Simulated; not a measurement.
# PrBr2, r2SCAN: a self-consistent calculation at fixed positions

Program: an electronic-structure code (development build), plane waves with its own PAW datasets. The system is an isolated atom, molecule or cluster in a periodic box.

## Input

Lengths are in Å, energies in eV and positions fractional. Keys for the starting density, mixing and convergence are left out.

```yaml
crystal:
  lattice:
    - [13.941835, 0.0, 0.0]
    - [0.0, 13.941835, 0.0]
    - [0.0, 0.0, 13.941835]
  atoms:
    - { symbol: Pr, position: [0.5, 0.5, 0.5], spin: 2 }
    - { symbol: Br, position: [0.5, 0.5, 0.728034886] }
    - { symbol: Br, position: [0.5, 0.5, 0.271965114] }
kpoints:
  mp_grid: { grid: [1, 1, 1], shift: [0.0, 0.0, 0.0] }
magnetization:
  spin_polarized: true
scf:
  occupations: { method: fermi_dirac, width: 0.0105 }
hamiltonian:
  pseudopotentials: { kind: paw }
  xc: r2scan
total_charge: 1
basis:
  ecutwfc: 500
```

## Result

- Free energy: -12531.0816 eV per cell, -4177.0272 eV per atom (its zero depends on the PAW datasets)
- Energy extrapolated to zero smearing: -12531.0816 eV per cell
- Valence electrons: 26
- k-points at the start of the run: 1 (the crystal's symmetry wasn't imposed)
- Spin: collinear
- Total spin moment of the cell: about 2.0 μB

Electrons near each atom are the smooth valence density's integral over a sphere (radii in Å: Pr 1.40, Br 1.40). The spheres may overlap, only waves up to 11 Å⁻¹ are summed, and the values aren't ionic charges. The spin moments are the program's own, from other spheres that don't overlap.

| Atom | Electrons | Spin moment, μB |
|---|---|---|
| Pr 1 | 10.22 | 2.52 |
| Br 2 | 5.91 | -0.26 |
| Br 3 | 5.91 | -0.26 |

Long-wave Fourier components of the smooth valence density, as its integral over the cell times exp(-iG·r), in electrons:

| h k l | d, Å | Re | Im |
|---|---|---|---|
| 0 0 1 | 13.942 | -13.1 | 0.00 |
| 0 1 0 | 13.942 | -25.0 | 0.00 |
| 1 0 0 | 13.942 | -25.0 | 0.00 |
| 0 1 1 | 9.858 | 12.7 | 0.00 |
| 0 1 -1 | 9.858 | 12.7 | 0.00 |
| 1 0 1 | 9.858 | 12.7 | 0.00 |
| 1 0 -1 | 9.858 | 12.7 | 0.00 |
| 1 1 0 | 9.858 | 24.1 | 0.00 |
| 1 -1 0 | 9.858 | 24.1 | 0.00 |
| 1 1 1 | 8.049 | -12.3 | 0.00 |
| 1 1 -1 | 8.049 | -12.3 | 0.00 |
| 1 -1 1 | 8.049 | -12.3 | 0.00 |
| 1 -1 -1 | 8.049 | -12.3 | 0.00 |
| 0 0 2 | 6.971 | -1.92 | 0.00 |

This state isn't known to be the ground state.
